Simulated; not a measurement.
# Co2Sb2S2, r2SCAN: a self-consistent calculation at fixed positions

Program: an electronic-structure code (development build), plane waves with its own PAW datasets. The cell is strained, with displaced atoms. It was generated, and needn't be a real material.

## Input

Lengths are in Å, energies in eV and positions fractional. Keys for the starting density, mixing and convergence are left out.

```yaml
crystal:
  lattice:
    - [4.927034, 0.023943, 0.013817]
    - [0.028754, 5.821198, 0.031497]
    - [0.01023, 0.019419, 3.480252]
  atoms:
    - { symbol: Co, position: [0.28341, 0.016645, 0.026764], spin: 3.0 }
    - { symbol: Co, position: [0.714869, 0.474234, 0.513328], spin: 3.0 }
    - { symbol: Sb, position: [0.042315, 0.371397, 0.986526] }
    - { symbol: Sb, position: [0.95461, 0.858656, 0.526367] }
    - { symbol: S, position: [0.451377, 0.631611, 0.038309] }
    - { symbol: S, position: [0.577033, 0.150415, 0.518184] }
kpoints:
  mp_grid: { grid: [4, 3, 5], shift: [0.0, 0.0, 0.5] }
magnetization:
  spin_polarized: true
scf:
  occupations: { method: fermi_dirac }
hamiltonian:
  pseudopotentials: { kind: paw }
  xc: r2scan
basis:
  ecutwfc: 500
```

## Result

- Free energy: -25074.4478 eV per cell, -4179.0746 eV per atom (its zero depends on the PAW datasets)
- Energy extrapolated to zero smearing: -25074.4214 eV per cell
- Valence electrons: 76
- k-points at the start of the run: 31
- Spin: collinear, with every site's spin moment under 0.01 μB

Electrons near each atom are the smooth valence density's integral over a sphere (radii in Å: Co 1.39, Sb 1.40, S 1.32). The spheres may overlap, only waves up to 11 Å⁻¹ are summed, and the values aren't ionic charges.

| Atom | Electrons |
|---|---|
| Co 1 | 17.01 |
| Co 2 | 17.52 |
| Sb 3 | 13.31 |
| Sb 4 | 13.23 |
| S 5 | 5.46 |
| S 6 | 5.68 |

Long-wave Fourier components of the smooth valence density, as the integral over the cell of the density times exp(-iG·r), in electrons:

| h k l | d, Å | Re | Im |
|---|---|---|---|
| 0 1 0 | 5.821 | -1.07 | -3.85 |
| 1 0 0 | 4.927 | 8.47 | 0.90 |
| 1 1 0 | 3.779 | -1.40 | -20.4 |
| 1 -1 0 | 3.743 | 1.33 | -23.0 |
| 0 0 1 | 3.480 | -0.12 | 0.92 |
| 0 1 1 | 3.001 | 10.1 | -10.7 |
| 0 1 -1 | 2.973 | 10.0 | -6.33 |
| 0 2 0 | 2.910 | 20.9 | 13.6 |
| 1 0 1 | 2.850 | -3.35 | -27.7 |
| 1 0 -1 | 2.835 | 3.71 | -32.7 |
| 1 1 1 | 2.575 | -17.6 | -13.4 |
| 1 -1 -1 | 2.552 | -8.84 | 13.0 |
| 1 1 -1 | 2.545 | -13.2 | -14.1 |
| 1 -1 1 | 2.545 | -9.44 | 14.2 |

This state isn't known to be the ground state.
